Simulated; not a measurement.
# BeCu, PBE: a self-consistent calculation at fixed positions

Program: an electronic-structure code (development build), plane waves with its own PAW datasets. The cell matches entry 9008807 of the Crystallography Open Database, at 0.976 times its volume per atom.

## Input

Lengths are in Å, energies in eV and positions fractional. Keys for the starting density, mixing and convergence are left out.

```yaml
crystal:
  lattice:
    - [2.676005, 0.0, 0.0]
    - [0.0, 2.676005, 0.0]
    - [0.0, 0.0, 2.676005]
  atoms:
    - { symbol: Be, position: [0.0, 0.0, 0.0] }
    - { symbol: Cu, position: [0.5, 0.5, 0.5] }
kpoints:
  mp_grid: { grid: [7, 7, 7], shift: [0.0, 0.0, 0.0] }
magnetization:
  spin_polarized: false
scf:
  occupations: { method: fermi_dirac }
  lower_state_search: "off"
hamiltonian:
  pseudopotentials: { kind: paw }
  xc: pbe
basis:
  ecutwfc: 420
```

## Result

- Free energy: -6718.1796 eV per cell, -3359.0898 eV per atom (its zero depends on the PAW datasets)
- Energy extrapolated to zero smearing: -6718.1735 eV per cell
- Valence electrons: 21
- k-points at the start of the run: 20
- Spin: not polarised

Electrons near each atom are the smooth valence density's integral over a sphere (radii in Å: Be 1.31, Cu 1.40). The spheres may overlap, only waves up to 11 Å⁻¹ are summed, and the values aren't ionic charges.

| Atom | Electrons |
|---|---|
| Be 1 | 2.20 |
| Cu 2 | 19.05 |

Long-wave Fourier components of the smooth valence density, as its integral over the cell times exp(-iG·r), in electrons:

| h k l | d, Å | Re | Im |
|---|---|---|---|
| 0 0 1 | 2.676 | -13.3 | 0.00 |
| 0 1 0 | 2.676 | -13.3 | 0.00 |
| 1 0 0 | 2.676 | -13.3 | 0.00 |
| 0 1 1 | 1.892 | 10.8 | 0.00 |
| 0 1 -1 | 1.892 | 10.8 | 0.00 |
| 1 0 1 | 1.892 | 10.8 | 0.00 |
| 1 0 -1 | 1.892 | 10.8 | 0.00 |
| 1 1 0 | 1.892 | 10.8 | 0.00 |
| 1 -1 0 | 1.892 | 10.8 | 0.00 |
| 1 1 1 | 1.545 | -8.92 | 0.00 |
| 1 1 -1 | 1.545 | -8.92 | 0.00 |
| 1 -1 1 | 1.545 | -8.92 | 0.00 |
| 1 -1 -1 | 1.545 | -8.92 | 0.00 |
| 0 0 2 | 1.338 | 7.34 | 0.00 |

This state isn't known to be the ground state.
